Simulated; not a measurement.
# La2B4C4, a composed functional: a self-consistent calculation at fixed positions

Program: an electronic-structure code (development build), plane waves with its own PAW datasets. The cell matches entry 1526157 of the Crystallography Open Database, at 0.982 times its volume per atom.

## Input

Lengths are in Å, energies in eV and positions fractional. Keys for the starting density, mixing and convergence are left out.

```yaml
crystal:
  lattice:
    - [5.369938, 0.0, 0.0]
    - [0.0, 5.369938, 0.0]
    - [0.0, 0.0, 3.935204]
  atoms:
    - { symbol: La, position: [0.0, 0.0, 0.0] }
    - { symbol: La, position: [0.5, 0.5, 0.0] }
    - { symbol: B, position: [0.3613, 0.8613, 0.5] }
    - { symbol: B, position: [0.1387, 0.3613, 0.5] }
    - { symbol: B, position: [0.6387, 0.1387, 0.5] }
    - { symbol: B, position: [0.8613, 0.6387, 0.5] }
    - { symbol: C, position: [0.1601, 0.6601, 0.5] }
    - { symbol: C, position: [0.3399, 0.1601, 0.5] }
    - { symbol: C, position: [0.8399, 0.3399, 0.5] }
    - { symbol: C, position: [0.6601, 0.8399, 0.5] }
kpoints:
  mp_grid: { grid: [4, 4, 5], shift: [0.0, 0.0, 0.5] }
magnetization:
  spin_polarized: false
scf:
  occupations: { method: fermi_dirac }
  lower_state_search: "off"
hamiltonian:
  pseudopotentials: { kind: paw }
  xc: { exchange: r2scan, correlation: pbesol }
basis:
  ecutwfc: 500
```

## Result

- Free energy: -14194.6324 eV per cell, -1419.4632 eV per atom (its zero depends on the PAW datasets)
- Energy extrapolated to zero smearing: -14194.6037 eV per cell
- Valence electrons: 50
- k-points at the start of the run: 18
- Spin: not polarised

Electrons near each atom are the smooth valence density's integral over a sphere (radii in Å: La 1.40, B 1.15, C 1.06). The spheres may overlap, only waves up to 11 Å⁻¹ are summed, and the values aren't ionic charges.

| Atom | Electrons |
|---|---|
| La 1 | 8.30 |
| La 2 | 8.30 |
| B 3 | 3.80 |
| B 4 | 3.80 |
| B 5 | 3.80 |
| B 6 | 3.80 |
| C 7 | 4.35 |
| C 8 | 4.35 |
| C 9 | 4.35 |
| C 10 | 4.35 |

Long-wave Fourier components of the smooth valence density, as its integral over the cell times exp(-iG·r), in electrons:

| h k l | d, Å | Re | Im |
|---|---|---|---|
| 0 0 1 | 3.935 | -8.03 | 0.00 |
| 1 1 0 | 3.797 | 4.83 | 0.00 |
| 1 -1 0 | 3.797 | 4.83 | 0.00 |
| 1 1 1 | 2.732 | 11.2 | 0.00 |
| 1 1 -1 | 2.732 | 11.2 | 0.00 |
| 1 -1 1 | 2.732 | 11.2 | 0.00 |
| 1 -1 -1 | 2.732 | 11.2 | 0.00 |
| 0 2 0 | 2.685 | 1.70 | 0.00 |
| 2 0 0 | 2.685 | 1.70 | 0.00 |
| 1 2 0 | 2.401 | -2.94 | 0.00 |
| 1 -2 0 | 2.401 | 2.94 | 0.00 |
| 2 1 0 | 2.401 | 2.94 | 0.00 |
| 2 -1 0 | 2.401 | -2.94 | 0.00 |
| 0 2 1 | 2.218 | 7.43 | 0.00 |

This state isn't known to be the ground state.
